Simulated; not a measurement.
# Ca2In4P4, a composed functional: a self-consistent calculation at fixed positions

Program: an electronic-structure code (development build), plane waves with its own PAW datasets. The cell matches entry 2017323 of the Crystallography Open Database, at 0.996 times its volume per atom.

## Input

Lengths are in Å, energies in eV and positions fractional. Keys for the starting density, mixing and convergence are left out.

```yaml
crystal:
  lattice:
    - [2.008285, 3.478447, 0.0]
    - [-2.008285, 3.478447, 0.0]
    - [0.0, 0.0, 17.384497]
  atoms:
    - { symbol: Ca, position: [0.0, 0.0, 0.5] }
    - { symbol: Ca, position: [0.0, 0.0, 0.0] }
    - { symbol: In, position: [0.6667, 0.6666, 0.32934] }
    - { symbol: In, position: [0.3334, 0.3333, 0.82934] }
    - { symbol: In, position: [0.6667, 0.6666, 0.17066] }
    - { symbol: In, position: [0.3333, 0.3333, 0.67066] }
    - { symbol: P, position: [0.3333, 0.3334, 0.39679] }
    - { symbol: P, position: [0.6666, 0.6667, 0.89679] }
    - { symbol: P, position: [0.3333, 0.3334, 0.10321] }
    - { symbol: P, position: [0.6667, 0.6667, 0.60321] }
kpoints:
  mp_grid: { grid: [3, 3, 1], shift: [0, 0, 0] }
magnetization:
  spin_polarized: false
scf:
  occupations: { method: fermi_dirac, width: 0.0583 }
hamiltonian:
  pseudopotentials: { kind: paw }
  xc:
    exchange: hjs_pbesol
    correlation: pbesol
    exx: { coeff: 0.185, omega: 0.265 }
basis:
  ecutwfc: 420
```

## Result

The hybrid ran on the mesh above. Its free energy and density were then corrected to a 5×5×1 mesh, by adding the change that a PBEsol run showed between the two meshes.

- Free energy: -28751.5937 eV per cell, -2875.1594 eV per atom (its zero depends on the PAW datasets)
- Valence electrons: 92
- k-points at the start of the run: 4
- Spin: not polarised

Electrons near each atom are the smooth valence density's integral over a sphere (radii in Å: Ca 1.40, In 1.40, P 1.39). The spheres may overlap, only waves up to 11 Å⁻¹ are summed, and the values aren't ionic charges.

| Atom | Electrons |
|---|---|
| Ca 1 | 8.44 |
| Ca 2 | 8.44 |
| In 3 | 11.52 |
| In 4 | 11.52 |
| In 5 | 11.52 |
| In 6 | 11.52 |
| P 7 | 4.58 |
| P 8 | 4.58 |
| P 9 | 4.58 |
| P 10 | 4.58 |

Long-wave Fourier components of the smooth valence density, as its integral over the cell times exp(-iG·r), in electrons:

| h k l | d, Å | Re | Im |
|---|---|---|---|
| 0 0 2 | 8.692 | -3.06 | 0.00 |
| 0 0 4 | 4.346 | -12.2 | 0.00 |
| 0 1 0 | 3.478 | -9.48 | 0.00 |
| 1 0 0 | 3.478 | -9.47 | 0.00 |
| 1 1 0 | 3.478 | -9.47 | 0.00 |
| 0 1 1 | 3.411 | 20.6 | 0.01 |
| 0 1 -1 | 3.411 | -20.6 | -0.01 |
| 1 1 1 | 3.411 | -20.6 | 0.00 |
| 1 1 -1 | 3.411 | 20.6 | 0.01 |
| 1 0 1 | 3.411 | 20.6 | 0.00 |
| 1 0 -1 | 3.411 | -20.6 | 0.01 |
| 0 1 2 | 3.229 | 19.4 | 0.00 |
| 0 1 -2 | 3.229 | 19.4 | 0.00 |
| 1 1 2 | 3.229 | 19.4 | 0.01 |

This state isn't known to be the ground state.
